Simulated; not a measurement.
# NaRhRb2F6, r2SCAN: a self-consistent calculation at fixed positions

Program: an electronic-structure code (development build), plane waves with its own PAW datasets. The cell matches entry 1539956 of the Crystallography Open Database, at 1.025 times its volume per atom.

## Input

Lengths are in Å, energies in eV and positions fractional. Keys for the starting density, mixing and convergence are left out.

```yaml
crystal:
  lattice:
    - [0.0, 4.281226, 4.281226]
    - [4.281226, 0.0, 4.281226]
    - [4.281226, 4.281226, 0.0]
  atoms:
    - { symbol: Na, position: [0.5, 0.5, 0.5] }
    - { symbol: Rh, position: [0.0, 0.0, 0.0] }
    - { symbol: Rb, position: [0.25, 0.25, 0.25] }
    - { symbol: Rb, position: [0.75, 0.75, 0.75] }
    - { symbol: F, position: [0.766, 0.234, 0.234] }
    - { symbol: F, position: [0.234, 0.766, 0.234] }
    - { symbol: F, position: [0.234, 0.766, 0.766] }
    - { symbol: F, position: [0.766, 0.234, 0.766] }
    - { symbol: F, position: [0.234, 0.234, 0.766] }
    - { symbol: F, position: [0.766, 0.766, 0.234] }
kpoints:
  mp_grid: { grid: [4, 4, 4], shift: [0.0, 0.0, 0.0] }
magnetization:
  spin_polarized: true
  magnetic_field: -215.06
scf:
  occupations: { method: gaussian, width: 0.0586 }
hamiltonian:
  pseudopotentials: { kind: paw }
  xc: r2scan
basis:
  ecutwfc: 500
```

## Result

- Free energy: -19327.5669 eV per cell, -1932.7567 eV per atom (its zero depends on the PAW datasets)
- Energy extrapolated to zero smearing: -19327.5669 eV per cell
- Valence electrons: 86
- k-points at the start of the run: 8
- Spin: collinear, with every site's spin moment under 0.01 μB

Electrons near each atom are the smooth valence density's integral over a sphere (radii in Å: Na 1.40, Rh 1.40, Rb 1.40, F 0.96). The spheres may overlap, only waves up to 11 Å⁻¹ are summed, and the values aren't ionic charges.

| Atom | Electrons |
|---|---|
| Na 1 | 8.41 |
| Rh 2 | 16.49 |
| Rb 3 | 7.47 |
| Rb 4 | 7.47 |
| F 5 | 6.73 |
| F 6 | 6.73 |
| F 7 | 6.73 |
| F 8 | 6.73 |
| F 9 | 6.73 |
| F 10 | 6.73 |

Long-wave Fourier components of the smooth valence density, as its integral over the cell times exp(-iG·r), in electrons:

| h k l | d, Å | Re | Im |
|---|---|---|---|
| 0 0 1 | 4.944 | 9.99 | 0.00 |
| 0 1 0 | 4.944 | 9.99 | 0.00 |
| 1 0 0 | 4.944 | 9.99 | 0.00 |
| 1 1 1 | 4.944 | 9.99 | 0.00 |
| 0 1 1 | 4.281 | 21.6 | 0.00 |
| 1 0 1 | 4.281 | 21.6 | 0.00 |
| 1 1 0 | 4.281 | 21.6 | 0.00 |
| 0 1 -1 | 3.027 | 15.0 | 0.00 |
| 1 0 -1 | 3.027 | 15.0 | 0.00 |
| 1 1 2 | 3.027 | 15.0 | 0.00 |
| 1 2 1 | 3.027 | 15.0 | 0.00 |
| 1 -1 0 | 3.027 | 15.0 | 0.00 |
| 2 1 1 | 3.027 | 15.0 | 0.00 |
| 0 1 2 | 2.582 | 1.99 | 0.00 |

This state isn't known to be the ground state.
